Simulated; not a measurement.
# ZnSe6, a composed functional: a self-consistent calculation at fixed positions

Program: an electronic-structure code (development build), plane waves with its own PAW datasets. The cell is a known structure type with other elements put in, then strained and with its atoms displaced. It was generated, and needn't be a real material.

## Input

Lengths are in Å, energies in eV and positions fractional. Keys for the starting density, mixing and convergence are left out.

```yaml
crystal:
  lattice:
    - [0.024553, 5.900788, 0.063634]
    - [5.806765, 0.024553, -0.001011]
    - [2.91666, 2.899649, -5.876487]
  atoms:
    - { symbol: Zn, position: [0.011347, 0.048677, 0.987011] }
    - { symbol: Se, position: [0.711754, 0.280972, 0.494278] }
    - { symbol: Se, position: [0.390275, 0.421402, 0.702142] }
    - { symbol: Se, position: [0.595359, 0.108705, 0.280688] }
    - { symbol: Se, position: [0.861485, 0.832482, 0.774912] }
    - { symbol: Se, position: [0.126881, 0.610969, 0.271431] }
    - { symbol: Se, position: [0.462934, 0.477392, 0.994245] }
kpoints:
  mp_grid: { grid: [4, 4, 3], shift: [0.5, 0.5, 0.5] }
magnetization:
  spin_polarized: false
scf:
  occupations: { method: cold, width: 0.0767 }
  lower_state_search: "off"
hamiltonian:
  pseudopotentials: { kind: paw }
  xc:
    exchange: { pbe: { weight: 1.0, kappa: 0.703, mu: 0.101 } }
    correlation: { pbe: { weight: 1.0, beta: 0.0449 } }
basis:
  ecutwfc: 420
```

## Result

- Free energy: -35736.9931 eV per cell, -5105.2847 eV per atom (its zero depends on the PAW datasets)
- Energy extrapolated to zero smearing: -35736.9916 eV per cell
- Valence electrons: 108
- k-points at the start of the run: 24
- Spin: not polarised

Electrons near each atom are the smooth valence density's integral over a sphere (radii in Å: Zn 1.40, Se 1.40). The spheres may overlap, only waves up to 11 Å⁻¹ are summed, and the values aren't ionic charges.

| Atom | Electrons |
|---|---|
| Zn 1 | 10.95 |
| Se 2 | 14.97 |
| Se 3 | 15.05 |
| Se 4 | 14.87 |
| Se 5 | 14.77 |
| Se 6 | 14.82 |
| Se 7 | 14.85 |

Long-wave Fourier components of the smooth valence density, as its integral over the cell times exp(-iG·r), in electrons:

| h k l | d, Å | Re | Im |
|---|---|---|---|
| 0 0 1 | 5.907 | 3.99 | 0.45 |
| 1 0 0 | 5.324 | -9.74 | 9.17 |
| 1 0 1 | 5.233 | 2.10 | -12.3 |
| 0 1 1 | 5.212 | -2.59 | 8.29 |
| 0 1 0 | 5.210 | -11.5 | -12.7 |
| 1 1 1 | 4.156 | 8.33 | 0.30 |
| 1 -1 0 | 4.121 | 10.1 | -1.59 |
| 1 1 0 | 3.423 | 26.8 | 46.3 |
| 1 -1 -1 | 3.404 | 33.1 | -39.7 |
| 1 1 2 | 3.376 | 30.1 | -41.5 |
| 1 -1 1 | 3.356 | 32.3 | 53.2 |
| 1 0 -1 | 3.308 | 7.89 | -11.4 |
| 0 1 2 | 3.260 | -5.95 | -11.7 |
| 0 1 -1 | 3.258 | 7.21 | 13.9 |

This state isn't known to be the ground state.
